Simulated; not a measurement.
# InAg2, a composed functional: a self-consistent calculation at fixed positions

Program: an electronic-structure code (development build), plane waves with its own PAW datasets. The cell is a crystal's, with a point defect. It was generated, and needn't be a real material.

## Input

Lengths are in Å, energies in eV and positions fractional. Keys for the starting density, mixing and convergence are left out.

```yaml
crystal:
  lattice:
    - [0.018745, 3.62427, 3.577033]
    - [3.689502, -0.029538, 3.625315]
    - [3.658642, 3.641692, 0.001322]
  atoms:
    - { symbol: In, position: [0.478268, 0.511485, 0.522774] }
    - { symbol: Ag, position: [0.245378, 0.254183, 0.26332] }
    - { symbol: Ag, position: [0.736902, 0.756065, 0.769458] }
kpoints:
  mp_grid: { grid: [4, 4, 4], shift: [0.0, 0.5, 0.0] }
magnetization:
  spin_polarized: false
scf:
  occupations: { method: fermi_dirac }
  lower_state_search: "off"
hamiltonian:
  pseudopotentials: { kind: paw }
  xc: { exchange: rpbe, correlation: pbe }
basis:
  ecutwfc: 420
```

## Result

- Free energy: -20802.4412 eV per cell, -6934.1471 eV per atom (its zero depends on the PAW datasets)
- Energy extrapolated to zero smearing: -20802.4177 eV per cell
- Valence electrons: 51
- k-points at the start of the run: 32
- Spin: not polarised

Electrons near each atom are the smooth valence density's integral over a sphere (radii in Å: In 1.40, Ag 1.40). The spheres may overlap, only waves up to 11 Å⁻¹ are summed, and the values aren't ionic charges.

| Atom | Electrons |
|---|---|
| In 1 | 11.27 |
| Ag 2 | 17.85 |
| Ag 3 | 17.85 |

Long-wave Fourier components of the smooth valence density, as the integral over the cell of the density times exp(-iG·r), in electrons:

| h k l | d, Å | Re | Im |
|---|---|---|---|
| 0 1 0 | 4.242 | -9.34 | 0.68 |
| 1 1 1 | 4.196 | -9.39 | 0.74 |
| 0 0 1 | 4.194 | -8.78 | 1.29 |
| 1 0 0 | 4.167 | -10.1 | -1.33 |
| 0 1 1 | 3.664 | -19.7 | 1.97 |
| 1 0 1 | 3.647 | -19.7 | 1.29 |
| 1 1 0 | 3.600 | -19.6 | -0.10 |
| 1 -1 0 | 2.589 | 28.7 | 3.32 |
| 1 2 1 | 2.586 | 28.7 | -3.48 |
| 1 1 2 | 2.581 | 28.3 | -5.49 |
| 0 1 -1 | 2.579 | 28.8 | 2.04 |
| 1 0 -1 | 2.551 | 28.0 | 5.26 |
| 2 1 1 | 2.546 | 28.5 | -0.16 |
| 0 2 1 | 2.218 | -5.81 | 1.65 |

This state isn't known to be the ground state.
